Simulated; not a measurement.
# Ni5Nd, PBE: a self-consistent calculation at fixed positions

Program: an electronic-structure code (development build), plane waves with its own PAW datasets. The cell is a known structure type with other elements put in, then strained and with its atoms displaced. It was generated, and needn't be a real material.

## Input

Lengths are in Å, energies in eV and positions fractional. Keys for the starting density, mixing and convergence are left out.

```yaml
crystal:
  lattice:
    - [4.93498, 0.008985, 0.010396]
    - [-2.459709, 4.279386, -0.013476]
    - [0.008247, -0.007583, 3.885451]
  atoms:
    - { symbol: Ni, position: [0.344884, 0.695436, 0.030355] }
    - { symbol: Ni, position: [0.65622, 0.313311, 0.99851] }
    - { symbol: Ni, position: [0.541833, 0.996833, 0.554018] }
    - { symbol: Ni, position: [0.508984, 0.4896, 0.512233] }
    - { symbol: Ni, position: [0.96391, 0.473217, 0.496119] }
    - { symbol: Nd, position: [0.004444, 0.997265, 0.986445] }
kpoints:
  mp_grid: { grid: [4, 4, 5], shift: [0.0, 0.0, 0.0] }
magnetization:
  spin_polarized: false
scf:
  occupations: { method: fermi_dirac }
  lower_state_search: "off"
hamiltonian:
  pseudopotentials: { kind: paw }
  xc: pbe
basis:
  ecutwfc: 420
```

## Result

- Free energy: -36529.3754 eV per cell, -6088.2292 eV per atom (its zero depends on the PAW datasets)
- Energy extrapolated to zero smearing: -36529.0175 eV per cell
- Valence electrons: 104
- k-points at the start of the run: 42
- Spin: not polarised

Electrons near each atom are the smooth valence density's integral over a sphere (radii in Å: Ni 1.38, Nd 1.40). The spheres may overlap, only waves up to 11 Å⁻¹ are summed, and the values aren't ionic charges.

| Atom | Electrons |
|---|---|
| Ni 1 | 17.86 |
| Ni 2 | 18.08 |
| Ni 3 | 18.06 |
| Ni 4 | 17.90 |
| Ni 5 | 17.94 |
| Nd 6 | 11.64 |

Long-wave Fourier components of the smooth valence density, as the integral over the cell of the density times exp(-iG·r), in electrons:

| h k l | d, Å | Re | Im |
|---|---|---|---|
| 0 1 0 | 4.284 | -17.3 | -2.84 |
| 1 0 0 | 4.283 | -23.5 | 8.23 |
| 1 -1 0 | 4.269 | -23.5 | 0.71 |
| 0 0 1 | 3.885 | -5.83 | 3.85 |
| 0 1 -1 | 2.884 | 8.05 | -2.08 |
| 1 -1 1 | 2.882 | 4.29 | -2.92 |
| 1 0 1 | 2.880 | 0.48 | -10.7 |
| 1 0 -1 | 2.875 | 7.14 | -3.19 |
| 0 1 1 | 2.872 | 12.8 | 8.07 |
| 1 -1 -1 | 2.866 | 2.18 | -0.97 |
| 1 1 0 | 2.476 | 17.7 | -2.46 |
| 1 -2 0 | 2.468 | 16.9 | 5.50 |
| 2 -1 0 | 2.467 | 15.8 | -7.44 |
| 0 2 0 | 2.142 | 19.7 | 6.54 |

This state isn't known to be the ground state. Spin polarisation was switched off, and a magnetic state may lie much lower.
